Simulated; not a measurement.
# Lu2Cl2O4H4, a composed functional: a self-consistent calculation at fixed positions

Program: an electronic-structure code (development build), plane waves with its own PAW datasets. The cell matches entry 4315699 of the Crystallography Open Database, at 1.026 times its volume per atom.

## Input

Lengths are in Å, energies in eV and positions fractional. Keys for the starting density, mixing and convergence are left out.

```yaml
crystal:
  lattice:
    - [6.236778, 0.0, 0.0]
    - [0.0, 3.543342, 0.0]
    - [-1.70077, 0.0, 6.384783]
  atoms:
    - { symbol: Lu, position: [0.27931, 0.25, 0.10637] }
    - { symbol: Lu, position: [0.72069, 0.75, 0.89363] }
    - { symbol: Cl, position: [0.2271, 0.75, 0.4222] }
    - { symbol: Cl, position: [0.7729, 0.25, 0.5778] }
    - { symbol: O, position: [0.1052, 0.75, 0.906] }
    - { symbol: O, position: [0.8948, 0.25, 0.094] }
    - { symbol: H, position: [0.131, 0.75, 0.7645] }
    - { symbol: H, position: [0.869, 0.25, 0.2355] }
    - { symbol: O, position: [0.5412, 0.75, 0.1582] }
    - { symbol: O, position: [0.4588, 0.25, 0.8418] }
    - { symbol: H, position: [0.6442, 0.75, 0.2996] }
    - { symbol: H, position: [0.3558, 0.25, 0.7004] }
kpoints:
  mp_grid: { grid: [3, 5, 3], shift: [0.5, 0.0, 0.5] }
magnetization:
  spin_polarized: false
scf:
  occupations: { method: fermi_dirac }
  lower_state_search: "off"
hamiltonian:
  pseudopotentials: { kind: paw }
  xc: { exchange: { rpw86: 0.54, slater: 0.46 }, correlation: vwn5 }
basis:
  ecutwfc: 420
```

## Result

- Free energy: -33931.5579 eV per cell, -2827.6298 eV per atom (its zero depends on the PAW datasets)
- Energy extrapolated to zero smearing: -33931.5579 eV per cell
- Valence electrons: 92
- k-points at the start of the run: 15
- Spin: not polarised

Electrons near each atom are the smooth valence density's integral over a sphere (radii in Å: Lu 1.40, Cl 1.28, O 0.95, H 0.66). The spheres may overlap, only waves up to 11 Å⁻¹ are summed, and the values aren't ionic charges.

| Atom | Electrons |
|---|---|
| Lu 1 | 22.86 |
| Lu 2 | 22.86 |
| Cl 3 | 6.26 |
| Cl 4 | 6.26 |
| O 5 | 5.89 |
| O 6 | 5.89 |
| H 7 | 0.99 |
| H 8 | 0.99 |
| O 9 | 5.88 |
| O 10 | 5.88 |
| H 11 | 1.00 |
| H 12 | 1.00 |

Long-wave Fourier components of the smooth valence density, as its integral over the cell times exp(-iG·r), in electrons:

| h k l | d, Å | Re | Im |
|---|---|---|---|
| 0 0 1 | 6.385 | 39.8 | 0.00 |
| 1 0 0 | 6.027 | -8.30 | 0.00 |
| 1 0 -1 | 5.084 | 17.0 | 0.00 |
| 1 0 1 | 3.909 | -25.8 | 0.00 |
| 0 0 2 | 3.192 | 10.5 | 0.00 |
| 1 0 -2 | 3.180 | 25.7 | 0.00 |
| 0 1 1 | 3.098 | -15.5 | 0.00 |
| 0 1 -1 | 3.098 | 15.5 | 0.00 |
| 1 1 0 | 3.054 | -23.6 | 0.00 |
| 1 -1 0 | 3.054 | 23.6 | 0.00 |
| 2 0 -1 | 3.044 | -20.9 | 0.00 |
| 2 0 0 | 3.013 | -29.1 | 0.00 |
| 1 1 -1 | 2.907 | -20.2 | 0.00 |
| 1 -1 -1 | 2.907 | 20.2 | 0.00 |

This state isn't known to be the ground state.
